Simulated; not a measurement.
# Ni3V3Pr3, a composed functional: a self-consistent calculation at fixed positions

Program: an electronic-structure code (development build), plane waves with its own PAW datasets. The cell is a known structure type with other elements put in, then strained and with its atoms displaced. It was generated, and needn't be a real material.

## Input

Lengths are in Å, energies in eV and positions fractional. Keys for the starting density, mixing and convergence are left out.

```yaml
crystal:
  lattice:
    - [7.193742, 0.011919, -0.039307]
    - [-3.586548, 6.119227, 0.068359]
    - [-0.022646, 0.032403, 4.056148]
  atoms:
    - { symbol: Ni, position: [0.995897, 0.006582, 0.485615] }
    - { symbol: V, position: [0.249332, 0.008326, 0.977372] }
    - { symbol: V, position: [0.774116, 0.762547, 0.995493] }
    - { symbol: V, position: [0.013001, 0.263741, 0.021823] }
    - { symbol: Ni, position: [0.346665, 0.676357, 0.022263] }
    - { symbol: Ni, position: [0.672146, 0.328327, 0.014388] }
    - { symbol: Pr, position: [0.536878, 0.006184, 0.49867] }
    - { symbol: Pr, position: [0.443421, 0.433699, 0.485597] }
    - { symbol: Pr, position: [0.993792, 0.547551, 0.521988] }
kpoints:
  mp_grid: { grid: [3, 3, 5], shift: [0.0, 0.0, 0.0] }
magnetization:
  spin_polarized: false
scf:
  occupations: { method: fermi_dirac }
  lower_state_search: standard
hamiltonian:
  pseudopotentials: { kind: paw }
  xc: { exchange: r2scan, correlation: pbesol }
basis:
  ecutwfc: 500
```

## Result

- Free energy: -47180.8895 eV per cell, -5242.3211 eV per atom (its zero depends on the PAW datasets)
- Energy extrapolated to zero smearing: -47180.3111 eV per cell
- Valence electrons: 132
- k-points at the start of the run: 23
- Spin: not polarised

Electrons near each atom are the smooth valence density's integral over a sphere (radii in Å: Ni 1.38, V 1.40, Pr 1.40). The spheres may overlap, only waves up to 11 Å⁻¹ are summed, and the values aren't ionic charges.

| Atom | Electrons |
|---|---|
| Ni 1 | 17.55 |
| V 2 | 11.95 |
| V 3 | 11.87 |
| V 4 | 11.96 |
| Ni 5 | 17.65 |
| Ni 6 | 17.73 |
| Pr 7 | 10.52 |
| Pr 8 | 10.48 |
| Pr 9 | 10.50 |

Long-wave Fourier components of the smooth valence density, as its integral over the cell times exp(-iG·r), in electrons:

| h k l | d, Å | Re | Im |
|---|---|---|---|
| 1 0 0 | 6.212 | 3.13 | -0.46 |
| 1 -1 0 | 6.194 | 1.82 | -1.04 |
| 0 1 0 | 6.125 | 3.75 | -2.63 |
| 0 0 1 | 4.056 | 21.5 | -4.30 |
| 2 -1 0 | 3.597 | 30.7 | 8.66 |
| 1 1 0 | 3.556 | 24.5 | -10.2 |
| 1 -2 0 | 3.546 | 28.3 | -10.3 |
| 1 -1 -1 | 3.421 | -17.4 | 0.96 |
| 0 1 1 | 3.407 | -14.4 | 2.60 |
| 1 0 -1 | 3.398 | -13.2 | -0.45 |
| 1 0 1 | 3.394 | -12.8 | 1.11 |
| 1 -1 1 | 3.366 | -10.2 | -0.38 |
| 0 1 -1 | 3.357 | -11.8 | 0.05 |
| 2 0 0 | 3.106 | 8.56 | 4.99 |

This state isn't known to be the ground state.
